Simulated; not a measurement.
# Ga8Ru3Tm3, r2SCAN: a self-consistent calculation at fixed positions

Program: an electronic-structure code (development build), plane waves with its own PAW datasets. The cell is a crystal's, with a point defect. It was generated, and needn't be a real material.

## Input

Lengths are in Å, energies in eV and positions fractional. Keys for the starting density, mixing and convergence are left out.

```yaml
crystal:
  lattice:
    - [6.472351, -0.073663, -0.002715]
    - [-0.073663, 6.246623, -0.039822]
    - [-0.002715, -0.039822, 6.430312]
  atoms:
    - { symbol: Ga, position: [0.198072, 0.214173, 0.235058] }
    - { symbol: Ga, position: [0.784242, 0.227954, 0.202095] }
    - { symbol: Ga, position: [0.762737, 0.77632, 0.208297] }
    - { symbol: Ga, position: [0.214339, 0.775028, 0.219112] }
    - { symbol: Ga, position: [0.216033, 0.815745, 0.77351] }
    - { symbol: Ga, position: [0.79831, 0.775075, 0.812419] }
    - { symbol: Ga, position: [0.786566, 0.211932, 0.831561] }
    - { symbol: Ga, position: [0.204218, 0.232385, 0.794493] }
    - { symbol: Ru, position: [0.487421, 0.989658, 0.991936] }
    - { symbol: Ru, position: [0.02415, 0.491981, 0.998025] }
    - { symbol: Ru, position: [0.980595, 0.998213, 0.49454] }
    - { symbol: Tm, position: [0.008494, 0.504185, 0.488737] }
    - { symbol: Tm, position: [0.509664, 0.997312, 0.507978] }
    - { symbol: Tm, position: [0.506436, 0.51952, 0.991748] }
kpoints:
  mp_grid: { grid: [3, 3, 3], shift: [0.5, 0.0, 0.0] }
magnetization:
  spin_polarized: false
scf:
  occupations: { method: fermi_dirac }
  lower_state_search: standard
hamiltonian:
  pseudopotentials: { kind: paw }
  xc: r2scan
basis:
  ecutwfc: 500
```

## Result

- Free energy: -86765.8347 eV per cell, -6197.5596 eV per atom (its zero depends on the PAW datasets)
- Energy extrapolated to zero smearing: -86765.3059 eV per cell
- Valence electrons: 221
- k-points at the start of the run: 14
- Spin: not polarised

Electrons near each atom are the smooth valence density's integral over a sphere (radii in Å: Ga 1.40, Ru 1.40, Tm 1.40). The spheres may overlap, only waves up to 11 Å⁻¹ are summed, and the values aren't ionic charges.

| Atom | Electrons |
|---|---|
| Ga 1 | 12.21 |
| Ga 2 | 12.26 |
| Ga 3 | 12.22 |
| Ga 4 | 12.19 |
| Ga 5 | 12.29 |
| Ga 6 | 12.27 |
| Ga 7 | 12.32 |
| Ga 8 | 12.30 |
| Ru 9 | 15.25 |
| Ru 10 | 15.40 |
| Ru 11 | 15.16 |
| Tm 12 | 20.93 |
| Tm 13 | 20.89 |
| Tm 14 | 21.00 |

Long-wave Fourier components of the smooth valence density, as its integral over the cell times exp(-iG·r), in electrons:

| h k l | d, Å | Re | Im |
|---|---|---|---|
| 1 0 0 | 6.471 | 15.3 | -0.05 |
| 0 0 1 | 6.430 | 18.8 | -0.78 |
| 0 1 0 | 6.245 | 12.3 | 3.18 |
| 1 0 -1 | 4.564 | -28.1 | 6.48 |
| 1 0 1 | 4.559 | -24.8 | 1.09 |
| 1 -1 0 | 4.547 | -27.4 | 8.00 |
| 0 1 -1 | 4.508 | -27.0 | -3.83 |
| 0 1 1 | 4.452 | -27.4 | 3.05 |
| 1 1 0 | 4.442 | -28.0 | -4.19 |
| 1 -1 1 | 3.727 | 21.2 | 3.92 |
| 1 -1 -1 | 3.698 | 15.3 | 0.91 |
| 1 1 -1 | 3.672 | 21.3 | -6.52 |
| 1 1 1 | 3.639 | 19.0 | -6.66 |
| 2 0 0 | 3.236 | 12.3 | -7.99 |

This state isn't known to be the ground state.
